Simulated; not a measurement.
# TeITi, PBE: a self-consistent calculation at fixed positions

Program: an electronic-structure code (development build), plane waves with its own PAW datasets. The cell is a known structure type with other elements put in, then strained and with its atoms displaced. It was generated, and needn't be a real material.

## Input

Lengths are in Å, energies in eV and positions fractional. Keys for the starting density, mixing and convergence are left out.

```yaml
crystal:
  lattice:
    - [4.000156, -0.033146, -0.045036]
    - [-2.028783, 3.623821, -0.030662]
    - [-0.070829, -0.096576, 6.408543]
  atoms:
    - { symbol: Te, position: [0.615978, 0.210629, 0.395265] }
    - { symbol: I, position: [0.268887, 0.587907, 0.707232] }
    - { symbol: Ti, position: [0.002168, 0.982783, 0.998305] }
kpoints:
  mp_grid: { grid: [5, 5, 3], shift: [0.0, 0.0, 0.0] }
magnetization:
  spin_polarized: false
scf:
  occupations: { method: fermi_dirac, width: 0.0236 }
  lower_state_search: "off"
hamiltonian:
  pseudopotentials: { kind: paw }
  xc: pbe
basis:
  ecutwfc: 420
```

## Result

- Free energy: -16991.3793 eV per cell, -5663.7931 eV per atom (its zero depends on the PAW datasets)
- Energy extrapolated to zero smearing: -16991.3736 eV per cell
- Valence electrons: 45
- k-points at the start of the run: 38
- Spin: not polarised

Electrons near each atom are the smooth valence density's integral over a sphere (radii in Å: Te 1.40, I 1.40, Ti 1.40). The spheres may overlap, only waves up to 11 Å⁻¹ are summed, and the values aren't ionic charges.

| Atom | Electrons |
|---|---|
| Te 1 | 14.02 |
| I 2 | 15.10 |
| Ti 3 | 10.39 |

Long-wave Fourier components of the smooth valence density, as its integral over the cell times exp(-iG·r), in electrons:

| h k l | d, Å | Re | Im |
|---|---|---|---|
| 0 0 1 | 6.405 | -4.58 | 5.81 |
| 0 1 0 | 3.606 | 0.95 | -3.54 |
| 1 -1 0 | 3.522 | -5.57 | 3.41 |
| 1 0 0 | 3.473 | -1.21 | -4.31 |
| 0 0 2 | 3.203 | 0.77 | 4.44 |
| 0 1 -1 | 3.183 | 19.2 | 16.9 |
| 0 1 1 | 3.102 | -3.17 | -3.15 |
| 1 0 -1 | 3.098 | -0.45 | -5.80 |
| 1 -1 -1 | 3.093 | 27.0 | 0.12 |
| 1 -1 1 | 3.080 | 2.39 | 1.68 |
| 1 0 1 | 3.010 | 26.5 | 0.82 |
| 0 1 -2 | 2.431 | 3.20 | -10.5 |
| 1 0 -2 | 2.395 | 14.2 | 12.8 |
| 1 -1 -2 | 2.376 | -0.54 | -4.03 |

This state isn't known to be the ground state.
